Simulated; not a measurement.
# Ag5Eu, PBE: a self-consistent calculation at fixed positions

Program: an electronic-structure code (development build), plane waves with its own PAW datasets. The cell is a known structure type with other elements put in, then strained and with its atoms displaced. It was generated, and needn't be a real material.

## Input

Lengths are in Å, energies in eV and positions fractional. Keys for the starting density, mixing and convergence are left out.

```yaml
crystal:
  lattice:
    - [5.742905, -0.016003, -0.006112]
    - [-2.885312, 5.001265, 0.012397]
    - [-0.005015, 0.00885, 4.702227]
  atoms:
    - { symbol: Ag, position: [0.513534, 0.003788, 0.509999] }
    - { symbol: Ag, position: [0.526849, 0.520305, 0.470844] }
    - { symbol: Ag, position: [0.962, 0.477373, 0.516975] }
    - { symbol: Eu, position: [0.984795, 0.001842, 0.010868] }
    - { symbol: Ag, position: [0.359958, 0.675185, 0.016746] }
    - { symbol: Ag, position: [0.685918, 0.339193, 0.061015] }
kpoints:
  mp_grid: { grid: [4, 4, 4], shift: [0.0, 0.5, 0.5] }
magnetization:
  spin_polarized: false
scf:
  occupations: { method: fermi_dirac }
  lower_state_search: "off"
hamiltonian:
  pseudopotentials: { kind: paw }
  xc: pbe
basis:
  ecutwfc: 420
```

## Result

- Free energy: -46712.6964 eV per cell, -7785.4494 eV per atom (its zero depends on the PAW datasets)
- Energy extrapolated to zero smearing: -46712.1948 eV per cell
- Valence electrons: 112
- k-points at the start of the run: 32
- Spin: not polarised

Electrons near each atom are the smooth valence density's integral over a sphere (radii in Å: Ag 1.40, Eu 1.40). The spheres may overlap, only waves up to 11 Å⁻¹ are summed, and the values aren't ionic charges.

| Atom | Electrons |
|---|---|
| Ag 1 | 18.09 |
| Ag 2 | 18.14 |
| Ag 3 | 18.13 |
| Eu 4 | 14.62 |
| Ag 5 | 18.05 |
| Ag 6 | 18.17 |

Long-wave Fourier components of the smooth valence density, as its integral over the cell times exp(-iG·r), in electrons:

| h k l | d, Å | Re | Im |
|---|---|---|---|
| 0 1 0 | 4.993 | -18.7 | -0.03 |
| 1 -1 0 | 4.990 | -18.7 | 1.77 |
| 1 0 0 | 4.966 | -19.9 | 11.6 |
| 0 0 1 | 4.702 | -3.86 | -8.73 |
| 0 1 1 | 3.430 | 8.40 | 6.39 |
| 1 -1 -1 | 3.429 | 14.5 | 6.33 |
| 0 1 -1 | 3.417 | 13.4 | -2.74 |
| 1 -1 1 | 3.416 | 8.83 | 2.21 |
| 1 0 1 | 3.415 | 14.3 | 0.78 |
| 1 0 -1 | 3.414 | 6.90 | -9.72 |
| 1 -2 0 | 2.887 | 21.4 | -1.38 |
| 1 1 0 | 2.873 | 21.3 | -10.6 |
| 2 -1 0 | 2.871 | 21.3 | -7.26 |
| 0 2 0 | 2.497 | 28.5 | 0.61 |

This state isn't known to be the ground state.
